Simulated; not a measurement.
# Yb2Br6, PBE +U: a self-consistent calculation at fixed positions

Program: an electronic-structure code (development build), plane waves with its own PAW datasets. The cell is a known structure type with other elements put in, at an estimated volume. It was generated, and needn't be a real material.

## Input

Lengths are in Å, energies in eV and positions fractional. Keys for the starting density, mixing and convergence are left out.

```yaml
crystal:
  lattice:
    - [6.88432712, 0.0, 0.0]
    - [-3.44216305, 5.96200494, 0.0]
    - [0.0, -3.97466692, 6.40126361]
  atoms:
    - { symbol: Yb, position: [0.3333, 0.6666, 0.9999] }
    - { symbol: Yb, position: [0.6667, 0.3334, 0.0001] }
    - { symbol: Br, position: [0.7334, 0.1572, 0.2373] }
    - { symbol: Br, position: [0.0801, 0.8135, 0.2373] }
    - { symbol: Br, position: [0.4238, 0.5039, 0.2373] }
    - { symbol: Br, position: [0.2666, 0.8428, 0.7627] }
    - { symbol: Br, position: [0.9199, 0.1865, 0.7627] }
    - { symbol: Br, position: [0.5762, 0.4961, 0.7627] }
  symmetry: { detect: false, time_reversal: true }
kpoints:
  mp_grid: { grid: [3, 4, 3], shift: [0.5, 0.5, 0.5] }
magnetization:
  spin_polarized: true
scf:
  occupations: { method: fermi_dirac }
  lower_state_search: "off"
hamiltonian:
  pseudopotentials: { kind: paw }
  xc: pbe
  hubbard:
    projectors: all-electron-ortho-atomic
    sites: [{ species: Yb, l: f, u_eff: 3.82 }]
basis:
  ecutwfc: 420
```

## Result

- Free energy: -44300.5328 eV per cell, -5537.5666 eV per atom (its zero depends on the PAW datasets)
- Energy extrapolated to zero smearing: -44300.4822 eV per cell
- Valence electrons: 90
- k-points at the start of the run: 18
- Spin: collinear
- Total spin moment of the cell: about 0.0 μB

Electrons near each atom are the smooth valence density's integral over a sphere (radii in Å: Yb 1.40, Br 1.40). The spheres may overlap, only waves up to 11 Å⁻¹ are summed, and the values aren't ionic charges. The spin moments are the program's own, from other spheres that don't overlap.

| Atom | Electrons | Spin moment, μB |
|---|---|---|
| Yb 1 | 21.98 | -0.78 |
| Yb 2 | 21.98 | 0.78 |
| Br 3 | 6.13 | 0.00 |
| Br 4 | 6.13 | 0.00 |
| Br 5 | 6.13 | 0.00 |
| Br 6 | 6.13 | 0.00 |
| Br 7 | 6.13 | 0.00 |
| Br 8 | 6.13 | 0.00 |

Long-wave Fourier components of the smooth valence density, as its integral over the cell times exp(-iG·r), in electrons:

| h k l | d, Å | Re | Im |
|---|---|---|---|
| 0 0 1 | 6.401 | 45.7 | 0.00 |
| 0 1 -1 | 5.694 | -22.1 | 0.00 |
| 1 0 0 | 5.694 | -22.1 | 0.00 |
| 1 -1 0 | 5.694 | -22.1 | 0.00 |
| 0 1 0 | 5.065 | -20.9 | 0.00 |
| 1 0 -1 | 5.065 | -20.9 | 0.00 |
| 1 -1 1 | 5.065 | -20.9 | 0.00 |
| 1 0 1 | 3.739 | -17.8 | 0.00 |
| 1 -1 -1 | 3.739 | -17.8 | 0.00 |
| 0 1 -2 | 3.739 | -17.8 | 0.00 |
| 1 1 -1 | 3.442 | 24.4 | 0.00 |
| 1 -2 1 | 3.442 | 24.4 | 0.00 |
| 2 -1 0 | 3.442 | 24.4 | 0.00 |
| 0 1 1 | 3.229 | -16.3 | 0.00 |

This state isn't known to be the ground state.
